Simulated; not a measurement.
# Al2V2O8, PBE +U: a self-consistent calculation at fixed positions

Program: an electronic-structure code (development build), plane waves with its own PAW datasets. The cell is a known structure type with other elements put in, at an estimated volume. It was generated, and needn't be a real material. It carries a charge of +1 e.

## Input

Lengths are in Å, energies in eV and positions fractional. Keys for the starting density, mixing and convergence are left out.

```yaml
crystal:
  lattice:
    - [0.0, 4.80549376, 0.0]
    - [2.40274688, -2.40274688, 3.2697179]
    - [-4.80549376, 0.0, 6.53943581]
  atoms:
    - { symbol: Al, position: [0.0, 0.0, 0.0] }
    - { symbol: Al, position: [0.5, 0.0, 0.5] }
    - { symbol: V, position: [0.375, 0.75, 0.875], spin: 2.0 }
    - { symbol: V, position: [0.875, 0.75, 0.375], spin: 2.0 }
    - { symbol: O, position: [0.43295, 0.3899, 0.93505] }
    - { symbol: O, position: [0.93295, 0.3899, 0.43505] }
    - { symbol: O, position: [0.2941, 0.108, 0.316] }
    - { symbol: O, position: [0.7941, 0.108, 0.816] }
    - { symbol: O, position: [0.19705, 0.8701, 0.69495] }
    - { symbol: O, position: [0.69705, 0.8701, 0.19495] }
    - { symbol: O, position: [0.0759, 0.632, 0.054] }
    - { symbol: O, position: [0.5759, 0.632, 0.554] }
kpoints:
  mp_grid: { grid: [5, 5, 3], shift: [0.0, 0.5, 0.0] }
magnetization:
  spin_polarized: true
scf:
  occupations: { method: gaussian, width: 0.1127 }
hamiltonian:
  pseudopotentials: { kind: paw }
  xc: pbe
  hubbard:
    projectors: all-electron-ortho-atomic
    sites: [{ species: V, l: d, u_eff: 2.64 }, { species: O, l: p, u_eff: 0.0 }]
    v: [{ species: [V, O], l: [d, p], v: 0.95, r_cut: 2.165 }]
total_charge: 1
basis:
  ecutwfc: 420
```

## Result

- Free energy: -11447.8419 eV per cell, -953.9868 eV per atom (its zero depends on the PAW datasets)
- Energy extrapolated to zero smearing: -11447.8175 eV per cell
- Valence electrons: 79
- k-points at the start of the run: 38
- Spin: collinear
- Total spin moment of the cell: about -1.0 μB

Electrons near each atom are the smooth valence density's integral over a sphere (radii in Å: Al 1.40, V 1.40, O 0.95). The spheres may overlap, only waves up to 11 Å⁻¹ are summed, and the values aren't ionic charges. The spin moments are the program's own, from other spheres that don't overlap.

| Atom | Electrons | Spin moment, μB |
|---|---|---|
| Al 1 | 3.01 | 0.00 |
| Al 2 | 3.01 | 0.00 |
| V 3 | 13.64 | 0.07 |
| V 4 | 13.64 | 0.07 |
| O 5 | 5.61 | -0.12 |
| O 6 | 5.61 | -0.12 |
| O 7 | 5.61 | -0.12 |
| O 8 | 5.61 | -0.12 |
| O 9 | 5.61 | -0.12 |
| O 10 | 5.61 | -0.12 |
| O 11 | 5.61 | -0.12 |
| O 12 | 5.61 | -0.12 |

Long-wave Fourier components of the smooth valence density, as the integral over the cell of the density times exp(-iG·r), in electrons:

| h k l | d, Å | Re | Im |
|---|---|---|---|
| 0 0 2 | 3.872 | 1.86 | 20.8 |
| 1 0 1 | 3.872 | 1.86 | -20.8 |
| 1 -1 -1 | 3.872 | 1.86 | 20.8 |
| 0 1 0 | 3.872 | 1.86 | 20.8 |
| 1 0 -1 | 3.398 | -16.5 | 0.00 |
| 1 -1 1 | 3.398 | -16.5 | 0.00 |
| 0 1 2 | 3.270 | -18.4 | 0.00 |
| 0 1 -2 | 2.403 | -15.5 | 0.00 |
| 2 -1 0 | 2.403 | -15.5 | 0.00 |
| 1 0 3 | 2.356 | 13.7 | -29.1 |
| 1 -1 -3 | 2.356 | 13.7 | -29.1 |
| 1 1 1 | 2.356 | 13.7 | 29.1 |
| 1 -2 -1 | 2.356 | 13.7 | 29.1 |
| 1 0 -3 | 2.042 | 2.25 | 9.74 |

This state isn't known to be the ground state.
